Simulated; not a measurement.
# Sb4Ti, r2SCAN: a self-consistent calculation at fixed positions

Program: an electronic-structure code (development build), plane waves with its own PAW datasets. The cell is a crystal's, with a point defect. It was generated, and needn't be a real material.

## Input

Lengths are in Å, energies in eV and positions fractional. Keys for the starting density, mixing and convergence are left out.

```yaml
crystal:
  lattice:
    - [-3.430132, 3.46652, 2.970075]
    - [3.439757, -3.29174, 2.78102]
    - [3.529842, 3.39145, -2.770001]
  atoms:
    - { symbol: Sb, position: [0.639235, 0.124173, 0.826218] }
    - { symbol: Sb, position: [0.158089, 0.3502, 0.480595] }
    - { symbol: Sb, position: [0.333358, 0.859649, 0.136879] }
    - { symbol: Sb, position: [0.878126, 0.751374, 0.509548] }
    - { symbol: Ti, position: [0.768934, 0.787146, 0.984021] }
kpoints:
  mp_grid: { grid: [4, 4, 4], shift: [0.0, 0.5, 0.5] }
magnetization:
  spin_polarized: false
scf:
  occupations: { method: fermi_dirac }
  lower_state_search: "off"
hamiltonian:
  pseudopotentials: { kind: paw }
  xc: r2scan
basis:
  ecutwfc: 500
```

## Result

- Free energy: -28500.4641 eV per cell, -5700.0928 eV per atom (its zero depends on the PAW datasets)
- Energy extrapolated to zero smearing: -28500.4101 eV per cell
- Valence electrons: 72
- k-points at the start of the run: 32
- Spin: not polarised

Electrons near each atom are the smooth valence density's integral over a sphere (radii in Å: Sb 1.40, Ti 1.40). The spheres may overlap, only waves up to 11 Å⁻¹ are summed, and the values aren't ionic charges.

| Atom | Electrons |
|---|---|
| Sb 1 | 13.10 |
| Sb 2 | 12.99 |
| Sb 3 | 13.01 |
| Sb 4 | 13.02 |
| Ti 5 | 10.79 |

Long-wave Fourier components of the smooth valence density, as its integral over the cell times exp(-iG·r), in electrons:

| h k l | d, Å | Re | Im |
|---|---|---|---|
| 0 0 1 | 4.955 | -0.85 | 1.79 |
| 1 -1 0 | 4.815 | -1.46 | 2.89 |
| 1 0 0 | 4.535 | 2.54 | 6.47 |
| 0 1 0 | 4.436 | 10.9 | 11.9 |
| 1 0 -1 | 4.428 | -2.54 | 10.6 |
| 0 1 -1 | 4.277 | 6.00 | 5.88 |
| 1 -1 -1 | 3.484 | -12.7 | -1.21 |
| 1 -1 1 | 3.423 | -13.8 | -2.31 |
| 1 1 -1 | 2.872 | 24.2 | -3.83 |
| 1 0 1 | 2.799 | -27.9 | 4.39 |
| 0 1 1 | 2.791 | 20.6 | 8.45 |
| 2 -1 0 | 2.745 | 23.7 | 9.00 |
| 2 -1 -1 | 2.736 | -23.4 | 5.53 |
| 1 0 -2 | 2.723 | 25.6 | 2.56 |

This state isn't known to be the ground state.
